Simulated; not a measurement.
# Os2Si2La, PBEsol: a self-consistent calculation at fixed positions

Program: an electronic-structure code (development build), plane waves with its own PAW datasets. The cell matches entry 1538243 of the Crystallography Open Database, at 1.000 times its volume per atom.

## Input

Lengths are in Å, energies in eV and positions fractional. Keys for the starting density, mixing and convergence are left out.

```yaml
crystal:
  lattice:
    - [0.0, 4.199894, 0.0]
    - [4.199894, 0.0, 0.0]
    - [2.099947, 2.099947, -5.030921]
  atoms:
    - { symbol: Os, position: [0.75, 0.25, 0.5] }
    - { symbol: Os, position: [0.25, 0.75, 0.5] }
    - { symbol: Si, position: [0.375, 0.375, 0.25] }
    - { symbol: Si, position: [0.625, 0.625, 0.75] }
    - { symbol: La, position: [0.0, 0.0, 0.0] }
kpoints:
  mp_grid: { grid: [5, 5, 4], shift: [0.0, 0.0, 0.5] }
magnetization:
  spin_polarized: false
scf:
  occupations: { method: fermi_dirac }
  lower_state_search: "off"
hamiltonian:
  pseudopotentials: { kind: paw }
  xc: pbesol
basis:
  ecutwfc: 420
```

## Result

- Free energy: -29909.7717 eV per cell, -5981.9543 eV per atom (its zero depends on the PAW datasets)
- Energy extrapolated to zero smearing: -29909.7173 eV per cell
- Valence electrons: 51
- k-points at the start of the run: 30
- Spin: not polarised

Electrons near each atom are the smooth valence density's integral over a sphere (radii in Å: Os 1.40, Si 1.40, La 1.40). The spheres may overlap, only waves up to 11 Å⁻¹ are summed, and the values aren't ionic charges.

| Atom | Electrons |
|---|---|
| Os 1 | 15.02 |
| Os 2 | 15.02 |
| Si 3 | 3.92 |
| Si 4 | 3.92 |
| La 5 | 8.27 |

Long-wave Fourier components of the smooth valence density, as its integral over the cell times exp(-iG·r), in electrons:

| h k l | d, Å | Re | Im |
|---|---|---|---|
| 0 0 1 | 5.031 | -18.6 | 0.00 |
| 0 1 0 | 3.876 | 3.15 | 0.00 |
| 0 1 1 | 3.876 | 3.15 | 0.00 |
| 1 0 0 | 3.876 | 3.15 | 0.00 |
| 1 0 1 | 3.876 | 3.15 | 0.00 |
| 1 1 1 | 2.970 | -12.0 | 0.00 |
| 1 -1 0 | 2.970 | -12.0 | 0.00 |
| 0 1 2 | 2.621 | 4.05 | 0.00 |
| 0 1 -1 | 2.621 | 4.05 | 0.00 |
| 1 0 2 | 2.621 | 4.05 | 0.00 |
| 1 0 -1 | 2.621 | 4.05 | 0.00 |
| 1 1 0 | 2.557 | 17.9 | 0.00 |
| 1 1 2 | 2.557 | 17.9 | 0.00 |
| 1 -1 1 | 2.557 | 17.9 | 0.00 |

This state isn't known to be the ground state.
